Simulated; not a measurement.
# Cu2CaS2, r2SCAN0: a self-consistent calculation at fixed positions

Program: an electronic-structure code (development build), plane waves with its own PAW datasets. The cell is strained, with displaced atoms. It was generated, and needn't be a real material.

## Input

Lengths are in Å, energies in eV and positions fractional. Keys for the starting density, mixing and convergence are left out.

```yaml
crystal:
  lattice:
    - [2.002772, 3.465889, 0.005809]
    - [-2.006344, 3.467951, 0.007853]
    - [-0.003384, 0.01306, 6.649686]
  atoms:
    - { symbol: Cu, position: [0.331835, 0.293228, 0.36523], spin: 1.0 }
    - { symbol: Cu, position: [0.581816, 0.646817, 0.637853], spin: 1.0 }
    - { symbol: Ca, position: [0.999319, 0.929314, 0.992411] }
    - { symbol: S, position: [0.39349, 0.265711, 0.742207] }
    - { symbol: S, position: [0.64396, 0.600529, 0.27753] }
kpoints:
  mp_grid: { grid: [3, 3, 2], shift: [0, 0, 0] }
magnetization:
  spin_polarized: true
scf:
  occupations: { method: gaussian, width: 0.1668 }
hamiltonian:
  pseudopotentials: { kind: paw }
  xc: r2scan0
basis:
  ecutwfc: 500
```

## Result

The hybrid ran on the mesh above. Its free energy and density were then corrected to a 5×5×3 mesh, by adding the change that an r2SCAN run showed between the two meshes.

- Free energy: -16896.3849 eV per cell, -3379.2770 eV per atom (its zero depends on the PAW datasets)
- Valence electrons: 60
- k-points at the start of the run: 10
- Spin: collinear, with every site's spin moment under 0.01 μB

Electrons near each atom are the smooth valence density's integral over a sphere (radii in Å: Cu 1.40, Ca 1.40, S 1.32). The spheres may overlap, only waves up to 11 Å⁻¹ are summed, and the values aren't ionic charges.

| Atom | Electrons |
|---|---|
| Cu 1 | 18.58 |
| Cu 2 | 18.74 |
| Ca 3 | 8.38 |
| S 4 | 5.60 |
| S 5 | 5.51 |

Long-wave Fourier components of the smooth valence density, as its integral over the cell times exp(-iG·r), in electrons:

| h k l | d, Å | Re | Im |
|---|---|---|---|
| 0 0 1 | 6.650 | -16.0 | 0.69 |
| 0 1 0 | 3.472 | -10.9 | -1.27 |
| 1 0 0 | 3.469 | -19.6 | -5.32 |
| 1 1 0 | 3.467 | -4.90 | -2.16 |
| 0 0 2 | 3.325 | -4.45 | 1.45 |
| 0 1 1 | 3.082 | -1.49 | 2.44 |
| 1 1 1 | 3.079 | 24.6 | 13.4 |
| 1 0 1 | 3.077 | 7.84 | -1.02 |
| 1 0 -1 | 3.074 | 30.5 | 8.14 |
| 0 1 -1 | 3.074 | 29.3 | 5.72 |
| 1 1 -1 | 3.069 | -3.07 | -2.64 |
| 0 1 2 | 2.405 | 29.4 | 6.81 |
| 1 1 2 | 2.404 | -15.8 | -7.36 |
| 1 0 2 | 2.402 | 26.4 | 5.25 |

This state isn't known to be the ground state.
